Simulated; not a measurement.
# FeRh2Sn, LDA with spin-orbit coupling: a self-consistent calculation at fixed positions

Program: an electronic-structure code (development build), plane waves with its own PAW datasets. The cell is a known structure type with other elements put in, at an estimated volume. It was generated, and needn't be a real material.

## Input

Lengths are in Å, energies in eV and positions fractional. Keys for the starting density, mixing and convergence are left out.

```yaml
crystal:
  lattice:
    - [0.0, 3.129374, 3.129374]
    - [3.129374, 0.0, 3.129374]
    - [3.129374, 3.129374, 0.0]
  atoms:
    - { symbol: Fe, position: [0.0, 0.0, 0.0] }
    - { symbol: Rh, position: [0.25, 0.25, 0.25] }
    - { symbol: Rh, position: [0.75, 0.75, 0.75] }
    - { symbol: Sn, position: [0.5, 0.5, 0.5] }
kpoints:
  mp_grid: { grid: [5, 5, 5], shift: [0.0, 0.0, 0.0] }
magnetization:
  noncollinear: true
  spin_orbit: true
scf:
  occupations: { method: fermi_dirac }
hamiltonian:
  pseudopotentials: { kind: paw_fr }
  xc: lda
basis:
  ecutwfc: 420
```

## Result

- Free energy: -22862.1479 eV per cell, -5715.5370 eV per atom (its zero depends on the PAW datasets)
- Energy extrapolated to zero smearing: -22861.9626 eV per cell
- Valence electrons: 64
- k-points at the start of the run: 10
- Spin: spinor wavefunctions, with every site's spin moment under 0.01 μB

Electrons near each atom are the smooth valence density's integral over a sphere (radii in Å: Fe 1.40, Rh 1.40, Sn 1.40). The spheres may overlap, only waves up to 11 Å⁻¹ are summed, and the values aren't ionic charges.

| Atom | Electrons |
|---|---|
| Fe 1 | 15.58 |
| Rh 2 | 16.30 |
| Rh 3 | 16.30 |
| Sn 4 | 12.54 |

Long-wave Fourier components of the smooth valence density, as the integral over the cell of the density times exp(-iG·r), in electrons:

| h k l | d, Å | Re | Im |
|---|---|---|---|
| 0 0 1 | 3.614 | 3.18 | 0.00 |
| 0 1 0 | 3.614 | 3.18 | 0.00 |
| 1 0 0 | 3.614 | 3.18 | 0.00 |
| 1 1 1 | 3.614 | 3.18 | 0.00 |
| 0 1 1 | 3.129 | -2.02 | 0.00 |
| 1 0 1 | 3.129 | -2.02 | 0.00 |
| 1 1 0 | 3.129 | -2.02 | 0.00 |
| 0 1 -1 | 2.213 | 30.5 | 0.00 |
| 1 0 -1 | 2.213 | 30.5 | 0.00 |
| 1 1 2 | 2.213 | 30.5 | 0.00 |
| 1 2 1 | 2.213 | 30.5 | 0.00 |
| 1 -1 0 | 2.213 | 30.5 | 0.00 |
| 2 1 1 | 2.213 | 30.5 | 0.00 |
| 1 1 -1 | 1.887 | 3.11 | 0.00 |

A later search on this cell and these settings reached a lower state, so the state above isn't the ground state.
